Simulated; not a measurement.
# Se2Pr2F2, PBE with spin-orbit coupling: a self-consistent calculation at fixed positions

Program: an electronic-structure code (development build), plane waves with its own PAW datasets. The cell is a known structure type with other elements put in, then strained and with its atoms displaced. It was generated, and needn't be a real material.

## Input

Lengths are in Å, energies in eV and positions fractional. Keys for the starting density, mixing and convergence are left out.

```yaml
crystal:
  lattice:
    - [4.07171, 0.000331, -0.000107]
    - [0.000331, 4.071925, 0.000133]
    - [-0.000187, 0.000233, 7.124398]
  atoms:
    - { symbol: Se, position: [0.301477, 0.218658, 0.632092] }
    - { symbol: Se, position: [0.778296, 0.701206, 0.369739] }
    - { symbol: Pr, position: [0.258592, 0.213588, 0.20193], spin: 2, spin_axis: [1.0, 8.0e-05, -3.0e-05] }
    - { symbol: Pr, position: [0.72359, 0.74606, 0.771855], spin: 2, spin_axis: [1.0, 8.0e-05, -3.0e-05] }
    - { symbol: F, position: [0.755933, 0.324831, 0.964599] }
    - { symbol: F, position: [0.240814, 0.796695, 0.982328] }
kpoints:
  mp_grid: { grid: [5, 5, 3], shift: [0.5, 0.5, 0.0] }
magnetization:
  noncollinear: true
  spin_orbit: true
scf:
  occupations: { method: methfessel_paxton, width: 0.1883 }
hamiltonian:
  pseudopotentials: { kind: paw_fr }
  xc: pbe
basis:
  ecutwfc: 420
```

## Result

- Free energy: -26448.0756 eV per cell, -4408.0126 eV per atom (its zero depends on the PAW datasets)
- Energy extrapolated to zero smearing: -26448.0875 eV per cell
- Valence electrons: 72
- k-points at the start of the run: 75
- Spin: spinor wavefunctions
- Total spin moment of the cell: about (0.2, -0.1, -3.6) μB

Electrons near each atom are the smooth valence density's integral over a sphere (radii in Å: Se 1.40, Pr 1.40, F 0.96). The spheres may overlap, only waves up to 11 Å⁻¹ are summed, and the values aren't ionic charges. The spin moments are the program's own, under a smooth weight round each atom that overlaps its neighbours', so an atom can show some of a neighbour's spin and they needn't add up to the total.

| Atom | Electrons | Spin moment (x, y, z), μB |
|---|---|---|
| Se 1 | 15.16 | 0.00, 0.00, 0.04 |
| Se 2 | 15.10 | 0.00, 0.00, 0.04 |
| Pr 3 | 10.36 | -0.06, 0.01, -1.78 |
| Pr 4 | 10.45 | 0.22, -0.14, -1.62 |
| F 5 | 6.73 | 0.00, 0.00, -0.03 |
| F 6 | 6.73 | 0.00, 0.00, -0.03 |

Long-wave Fourier components of the smooth valence density, as the integral over the cell of the density times exp(-iG·r), in electrons:

| h k l | d, Å | Re | Im |
|---|---|---|---|
| 0 0 1 | 7.124 | -2.38 | 2.75 |
| 0 1 0 | 4.072 | -0.78 | 0.26 |
| 1 0 0 | 4.072 | -2.98 | 0.37 |
| 0 0 2 | 3.562 | -3.34 | 1.80 |
| 0 1 1 | 3.535 | 4.89 | 1.94 |
| 1 0 -1 | 3.535 | -1.78 | 3.51 |
| 0 1 -1 | 3.535 | -4.09 | -2.80 |
| 1 0 1 | 3.535 | 4.64 | -6.73 |
| 1 1 0 | 2.879 | -21.7 | -5.84 |
| 1 -1 0 | 2.879 | 19.1 | -15.1 |
| 0 1 2 | 2.681 | -23.9 | -6.18 |
| 1 0 -2 | 2.681 | 26.1 | -5.86 |
| 0 1 -2 | 2.681 | 21.0 | 6.50 |
| 1 0 2 | 2.681 | -22.8 | 4.30 |

This state isn't known to be the ground state. An open f shell has many self-consistent states, and a run often ends in a higher one.
